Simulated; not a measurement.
# BaNiY2O5, PBE +U: a self-consistent calculation at fixed positions

Program: an electronic-structure code (development build), plane waves with its own PAW datasets. The cell is a slab in vacuum. It was generated, and needn't be a real material.

## Input

Lengths are in Å, energies in eV and positions fractional. Keys for the starting density, mixing and convergence are left out.

```yaml
crystal:
  lattice:
    - [3.797485, 0.0, 0.0]
    - [-1.773732, -9.958489, 0.0]
    - [0.0, 0.0, 19.49531042]
  atoms:
    - { symbol: Ba, position: [0.826364, 0.708174, 0.52860108] }
    - { symbol: Ni, position: [0.465575, 0.960498, 0.43600229] }
    - { symbol: "Y", position: [0.6832, 0.353453, 0.50872159] }
    - { symbol: "Y", position: [0.052639, 0.076295, 0.53588125] }
    - { symbol: O, position: [0.437429, 0.923903, 0.55688089] }
    - { symbol: O, position: [0.581717, 0.156148, 0.47387336] }
    - { symbol: O, position: [0.218494, 0.484402, 0.49314144] }
    - { symbol: O, position: [0.162475, 0.284908, 0.56399771] }
    - { symbol: O, position: [0.997105, 0.94994, 0.43628388] }
kpoints:
  mp_grid: { grid: [5, 2, 1], shift: [0.5, 0.0, 0.0] }
magnetization:
  spin_polarized: false
scf:
  occupations: { method: fermi_dirac }
hamiltonian:
  pseudopotentials: { kind: paw }
  xc: pbe
  hubbard:
    projectors: all-electron-ortho-atomic
    sites: [{ species: Ni, l: d, u_eff: 6.53 }]
efield:
  axis: 3
  dipole_correction: true
basis:
  ecutwfc: 420
```

## Result

- Free energy: -22327.6911 eV per cell, -2480.8546 eV per atom (its zero depends on the PAW datasets)
- Energy extrapolated to zero smearing: -22327.6796 eV per cell
- Valence electrons: 80
- k-points at the start of the run: 6
- Spin: not polarised

Electrons near each atom are the smooth valence density's integral over a sphere (radii in Å: Ba 1.40, Ni 1.38, Y 1.40, O 0.95). The spheres may overlap, only waves up to 11 Å⁻¹ are summed, and the values aren't ionic charges.

| Atom | Electrons |
|---|---|
| Ba 1 | 7.32 |
| Ni 2 | 17.79 |
| Y 3 | 9.08 |
| Y 4 | 9.01 |
| O 5 | 5.54 |
| O 6 | 5.68 |
| O 7 | 5.56 |
| O 8 | 5.67 |
| O 9 | 5.69 |

Eigenvalues of the Hubbard occupation matrices (for one spin):

- Ni 2 3d: 0.30 0.99 0.99 0.99 1.00

Long-wave Fourier components of the smooth valence density, as its integral over the cell times exp(-iG·r), in electrons:

| h k l | d, Å | Re | Im |
|---|---|---|---|
| 0 0 1 | 19.495 | -75.6 | -1.45 |
| 0 1 0 | 9.959 | 24.5 | -6.76 |
| 0 0 2 | 9.748 | 63.5 | 2.54 |
| 0 1 1 | 8.868 | -19.2 | 0.36 |
| 0 1 -1 | 8.868 | -25.0 | 13.3 |
| 0 1 2 | 6.966 | 10.3 | 4.58 |
| 0 1 -2 | 6.966 | 20.5 | -18.5 |
| 0 0 3 | 6.498 | -46.1 | -2.96 |
| 0 1 3 | 5.442 | 0.19 | -7.11 |
| 0 1 -3 | 5.442 | -12.0 | 21.4 |
| 0 2 0 | 4.979 | 17.0 | 11.9 |
| 0 0 4 | 4.874 | 27.1 | 2.51 |
| 0 2 1 | 4.824 | -13.5 | -18.8 |
| 0 2 -1 | 4.824 | -17.9 | -2.66 |

This state isn't known to be the ground state.
